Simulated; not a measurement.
# Mo4O12, r2SCAN: a self-consistent calculation at fixed positions

Program: an electronic-structure code (development build), plane waves with its own PAW datasets. The cell is disordered. It was generated, and needn't be a real material.

## Input

Lengths are in Å, energies in eV and positions fractional. Keys for the starting density, mixing and convergence are left out.

```yaml
crystal:
  lattice:
    - [5.698189, -0.064003, 0.205364]
    - [0.38962, 5.665358, -1.596381]
    - [-0.289012, 0.138302, 7.110138]
  atoms:
    - { symbol: Mo, position: [0.524373, 0.409135, 0.754818] }
    - { symbol: Mo, position: [0.866778, 0.415589, 0.407658] }
    - { symbol: Mo, position: [0.153461, 0.29337, 0.034225] }
    - { symbol: Mo, position: [0.357166, 0.785513, 0.513811] }
    - { symbol: O, position: [0.799987, 0.073091, 0.833466] }
    - { symbol: O, position: [0.98843, 0.381262, 0.733608] }
    - { symbol: O, position: [0.603284, 0.086581, 0.070132] }
    - { symbol: O, position: [0.958912, 0.936246, 0.125655] }
    - { symbol: O, position: [0.540918, 0.476805, 0.175885] }
    - { symbol: O, position: [0.106286, 0.729058, 0.85826] }
    - { symbol: O, position: [0.725779, 0.038337, 0.50733] }
    - { symbol: O, position: [0.324403, 0.810114, 0.085456] }
    - { symbol: O, position: [0.402998, 0.327047, 0.385389] }
    - { symbol: O, position: [0.197029, 0.06511, 0.312007] }
    - { symbol: O, position: [0.636354, 0.838742, 0.219525] }
    - { symbol: O, position: [0.827544, 0.638629, 0.99508] }
kpoints:
  mp_grid: { grid: [3, 3, 3], shift: [0.0, 0.0, 0.0] }
magnetization:
  spin_polarized: false
scf:
  occupations: { method: tetrahedron }
  lower_state_search: "off"
hamiltonian:
  pseudopotentials: { kind: paw }
  xc: r2scan
basis:
  ecutwfc: 500
```

## Result

- Free energy: -26632.2500 eV per cell, -1664.5156 eV per atom (its zero depends on the PAW datasets)
- Valence electrons: 128
- k-points at the start of the run: 14
- Spin: not polarised

Electrons near each atom are the smooth valence density's integral over a sphere (radii in Å: Mo 1.40, O 0.95). The spheres may overlap, only waves up to 11 Å⁻¹ are summed, and the values aren't ionic charges.

| Atom | Electrons |
|---|---|
| Mo 1 | 11.79 |
| Mo 2 | 11.81 |
| Mo 3 | 11.77 |
| Mo 4 | 11.78 |
| O 5 | 5.22 |
| O 6 | 5.35 |
| O 7 | 5.19 |
| O 8 | 5.22 |
| O 9 | 5.31 |
| O 10 | 5.22 |
| O 11 | 5.28 |
| O 12 | 5.21 |
| O 13 | 5.31 |
| O 14 | 5.30 |
| O 15 | 5.19 |
| O 16 | 5.24 |

Long-wave Fourier components of the smooth valence density, as the integral over the cell of the density times exp(-iG·r), in electrons:

| h k l | d, Å | Re | Im |
|---|---|---|---|
| 0 0 1 | 6.883 | 6.91 | -9.49 |
| 0 1 0 | 5.699 | -6.25 | -8.45 |
| 1 0 0 | 5.696 | -4.17 | 1.63 |
| 0 1 -1 | 5.069 | 0.86 | 10.4 |
| 1 0 1 | 4.404 | 6.69 | 1.21 |
| 1 0 -1 | 4.373 | 12.0 | -4.14 |
| 1 1 0 | 4.124 | 6.60 | -5.31 |
| 1 -1 0 | 3.940 | -3.76 | 4.16 |
| 0 1 1 | 3.926 | 5.50 | -8.95 |
| 1 1 -1 | 3.855 | 3.65 | 0.90 |
| 1 -1 1 | 3.721 | 14.2 | -8.29 |
| 0 0 2 | 3.442 | 7.69 | 0.94 |
| 0 1 -2 | 3.347 | -1.17 | 15.3 |
| 1 1 1 | 3.288 | -18.0 | 19.6 |

This state isn't known to be the ground state.
